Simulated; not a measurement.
# Sb2Li5, r2SCAN: a self-consistent calculation at fixed positions

Program: an electronic-structure code (development build), plane waves with its own PAW datasets. The cell is a crystal's, with a point defect. It was generated, and needn't be a real material.

## Input

Lengths are in Å, energies in eV and positions fractional. Keys for the starting density, mixing and convergence are left out.

```yaml
crystal:
  lattice:
    - [4.578655, -2.0e-06, -7.4e-05]
    - [-2.289329, 3.96542, -0.000107]
    - [-0.000131, -0.000294, 8.093435]
  atoms:
    - { symbol: Sb, position: [0.410493, 0.715374, 0.20284] }
    - { symbol: Sb, position: [0.683997, 0.352034, 0.744976] }
    - { symbol: Li, position: [0.972023, 0.954649, 0.245924] }
    - { symbol: Li, position: [0.344263, 0.667923, 0.601154] }
    - { symbol: Li, position: [0.630049, 0.300699, 0.05165] }
    - { symbol: Li, position: [0.345632, 0.705223, 0.930678] }
    - { symbol: Li, position: [0.607572, 0.301771, 0.439459] }
kpoints:
  mp_grid: { grid: [5, 5, 3], shift: [0.0, 0.0, 0.5] }
magnetization:
  spin_polarized: false
scf:
  occupations: { method: fermi_dirac }
hamiltonian:
  pseudopotentials: { kind: paw }
  xc: r2scan
basis:
  ecutwfc: 500
```

## Result

- Free energy: -14026.5566 eV per cell, -2003.7938 eV per atom (its zero depends on the PAW datasets)
- Energy extrapolated to zero smearing: -14026.5260 eV per cell
- Valence electrons: 45
- k-points at the start of the run: 38
- Spin: not polarised

Electrons near each atom are the smooth valence density's integral over a sphere (radii in Å: Sb 1.40, Li 1.40). The spheres may overlap, only waves up to 11 Å⁻¹ are summed, and the values aren't ionic charges.

| Atom | Electrons |
|---|---|
| Sb 1 | 13.37 |
| Sb 2 | 13.17 |
| Li 3 | 2.92 |
| Li 4 | 2.57 |
| Li 5 | 2.86 |
| Li 6 | 2.99 |
| Li 7 | 2.67 |

Long-wave Fourier components of the smooth valence density, as its integral over the cell times exp(-iG·r), in electrons:

| h k l | d, Å | Re | Im |
|---|---|---|---|
| 0 0 1 | 8.093 | 4.06 | -1.22 |
| 0 0 2 | 4.047 | -17.1 | -7.28 |
| 0 1 0 | 3.965 | -9.80 | 2.44 |
| 1 -1 0 | 3.965 | -11.0 | 0.28 |
| 1 0 0 | 3.965 | -17.1 | 3.95 |
| 0 1 -1 | 3.561 | -15.2 | 9.74 |
| 1 0 -1 | 3.561 | 9.18 | -3.95 |
| 1 -1 1 | 3.561 | 13.3 | -1.04 |
| 0 1 1 | 3.561 | 15.0 | -2.76 |
| 1 -1 -1 | 3.561 | -16.4 | 7.29 |
| 1 0 1 | 3.561 | -13.8 | 0.29 |
| 0 1 -2 | 2.832 | -1.19 | -3.30 |
| 1 0 -2 | 2.832 | 6.87 | -7.82 |
| 1 -1 2 | 2.832 | 7.20 | 1.54 |

This state isn't known to be the ground state.
